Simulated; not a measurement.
# Ge2As2Sr, a composed functional: a self-consistent calculation at fixed positions

Program: an electronic-structure code (development build), plane waves with its own PAW datasets. The cell is a known structure type with other elements put in, then strained and with its atoms displaced. It was generated, and needn't be a real material.

## Input

Lengths are in Å, energies in eV and positions fractional. Keys for the starting density, mixing and convergence are left out.

```yaml
crystal:
  lattice:
    - [1.950787, 3.446506, 0.005453]
    - [-1.957483, 3.450372, -0.017201]
    - [0.05024, -2.313334, 8.488876]
  atoms:
    - { symbol: Ge, position: [0.030156, 0.985169, 0.99636] }
    - { symbol: Ge, position: [0.616498, 0.588501, 0.751418] }
    - { symbol: As, position: [0.370655, 0.372333, 0.163404] }
    - { symbol: As, position: [0.228031, 0.164115, 0.603882] }
    - { symbol: Sr, position: [0.843525, 0.774839, 0.387066] }
kpoints:
  mp_grid: { grid: [5, 5, 2], shift: [0.5, 0.5, 0.0] }
magnetization:
  spin_polarized: false
scf:
  occupations: { method: fermi_dirac }
  lower_state_search: "off"
hamiltonian:
  pseudopotentials: { kind: paw }
  xc: { exchange: slater, correlation: pbe }
basis:
  ecutwfc: 420
```

## Result

- Free energy: -21237.0870 eV per cell, -4247.4174 eV per atom (its zero depends on the PAW datasets)
- Energy extrapolated to zero smearing: -21237.0808 eV per cell
- Valence electrons: 68
- k-points at the start of the run: 26
- Spin: not polarised

Electrons near each atom are the smooth valence density's integral over a sphere (radii in Å: Ge 1.40, As 1.40, Sr 1.40). The spheres may overlap, only waves up to 11 Å⁻¹ are summed, and the values aren't ionic charges.

| Atom | Electrons |
|---|---|
| Ge 1 | 12.61 |
| Ge 2 | 12.73 |
| As 3 | 14.06 |
| As 4 | 14.15 |
| Sr 5 | 8.20 |

Long-wave Fourier components of the smooth valence density, as its integral over the cell times exp(-iG·r), in electrons:

| h k l | d, Å | Re | Im |
|---|---|---|---|
| 0 0 1 | 8.485 | 2.70 | 4.21 |
| 0 0 2 | 4.242 | -1.47 | -15.2 |
| 1 1 -1 | 3.419 | -6.01 | 6.33 |
| 1 0 0 | 3.371 | -0.59 | -9.27 |
| 0 1 0 | 3.368 | 0.35 | -5.51 |
| 1 1 0 | 3.326 | 0.30 | -3.19 |
| 0 1 -1 | 3.297 | 4.20 | -0.34 |
| 1 0 -1 | 3.276 | 6.86 | 1.34 |
| 1 1 -2 | 3.036 | 4.57 | -2.69 |
| 1 0 1 | 3.007 | -1.37 | -2.31 |
| 0 1 1 | 2.986 | -1.90 | 1.36 |
| 1 1 1 | 2.851 | 40.3 | 7.35 |
| 0 1 -2 | 2.844 | 40.2 | -4.44 |
| 0 0 3 | 2.828 | 5.18 | -3.86 |

This state isn't known to be the ground state.
